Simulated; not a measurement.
# Cs3Cl9Mn3, revPBE: a self-consistent calculation at fixed positions

Program: an electronic-structure code (development build), plane waves with its own PAW datasets. The cell matches entry 2107040 of the Crystallography Open Database, at 1.000 times its volume per atom.

## Input

Lengths are in Å, energies in eV and positions fractional. Keys for the starting density, mixing and convergence are left out.

```yaml
crystal:
  lattice:
    - [3.64544496, 2.1046969, 9.10678158]
    - [-3.64544496, 2.1046969, 9.10678158]
    - [0.0, -4.2093938, 9.10678158]
  atoms:
    - { symbol: Cs, position: [0.2185, 0.2185, 0.2185] }
    - { symbol: Cs, position: [0.7815, 0.7815, 0.7815] }
    - { symbol: Cl, position: [0.7154, 0.2426, 0.7154] }
    - { symbol: Cl, position: [0.7154, 0.7154, 0.2426] }
    - { symbol: Cl, position: [0.2426, 0.7154, 0.7154] }
    - { symbol: Cl, position: [0.2846, 0.7574, 0.2846] }
    - { symbol: Cl, position: [0.7574, 0.2846, 0.2846] }
    - { symbol: Cl, position: [0.2846, 0.2846, 0.7574] }
    - { symbol: Cs, position: [0.0, 0.0, 0.0] }
    - { symbol: Mn, position: [0.3836, 0.3836, 0.3836], spin: 4.5 }
    - { symbol: Mn, position: [0.6164, 0.6164, 0.6164], spin: -4.5 }
    - { symbol: Mn, position: [0.5, 0.5, 0.5], spin: 4.5 }
    - { symbol: Cl, position: [0.5, 0.5, 0.0] }
    - { symbol: Cl, position: [0.0, 0.5, 0.5] }
    - { symbol: Cl, position: [0.5, 0.0, 0.5] }
kpoints:
  mp_grid: { grid: [3, 3, 3], shift: [0.0, 0.0, 0.0] }
magnetization:
  spin_polarized: true
scf:
  occupations: { method: fermi_dirac }
hamiltonian:
  pseudopotentials: { kind: paw }
  xc: revpbe
basis:
  ecutwfc: 420
```

## Result

- Free energy: -38501.8783 eV per cell, -2566.7919 eV per atom (its zero depends on the PAW datasets)
- Energy extrapolated to zero smearing: -38501.8783 eV per cell
- Valence electrons: 135
- k-points at the start of the run: 6
- Spin: collinear
- Total spin moment of the cell: about 5.0 μB

Electrons near each atom are the smooth valence density's integral over a sphere (radii in Å: Cs 1.40, Cl 1.28, Mn 1.40). The spheres may overlap, only waves up to 11 Å⁻¹ are summed, and the values aren't ionic charges. The spin moments are the program's own, from other spheres that don't overlap.

| Atom | Electrons | Spin moment, μB |
|---|---|---|
| Cs 1 | 6.70 | 0.00 |
| Cs 2 | 6.70 | 0.00 |
| Cl 3 | 6.26 | 0.00 |
| Cl 4 | 6.26 | 0.00 |
| Cl 5 | 6.26 | 0.00 |
| Cl 6 | 6.26 | 0.07 |
| Cl 7 | 6.26 | 0.07 |
| Cl 8 | 6.26 | 0.07 |
| Cs 9 | 6.70 | 0.00 |
| Mn 10 | 13.90 | 4.32 |
| Mn 11 | 13.90 | -4.30 |
| Mn 12 | 13.92 | 4.36 |
| Cl 13 | 6.27 | 0.00 |
| Cl 14 | 6.27 | 0.00 |
| Cl 15 | 6.27 | 0.00 |

Long-wave Fourier components of the smooth valence density, as its integral over the cell times exp(-iG·r), in electrons:

| h k l | d, Å | Re | Im |
|---|---|---|---|
| 1 1 1 | 9.107 | 2.89 | 0.00 |
| 0 0 1 | 6.152 | -34.7 | 0.00 |
| 0 1 0 | 6.152 | -34.7 | 0.00 |
| 1 0 0 | 6.152 | -34.7 | 0.00 |
| 0 1 1 | 5.731 | 16.8 | 0.00 |
| 1 1 0 | 5.731 | 16.8 | 0.00 |
| 1 0 1 | 5.731 | 16.8 | 0.00 |
| 1 1 2 | 4.636 | -11.1 | 0.00 |
| 1 2 1 | 4.636 | -11.1 | 0.00 |
| 2 1 1 | 4.636 | -11.1 | 0.00 |
| 2 2 2 | 4.553 | 3.49 | 0.00 |
| 1 2 2 | 4.132 | 11.3 | 0.00 |
| 2 2 1 | 4.132 | 11.3 | 0.00 |
| 2 1 2 | 4.132 | 11.3 | 0.00 |

This state isn't known to be the ground state.
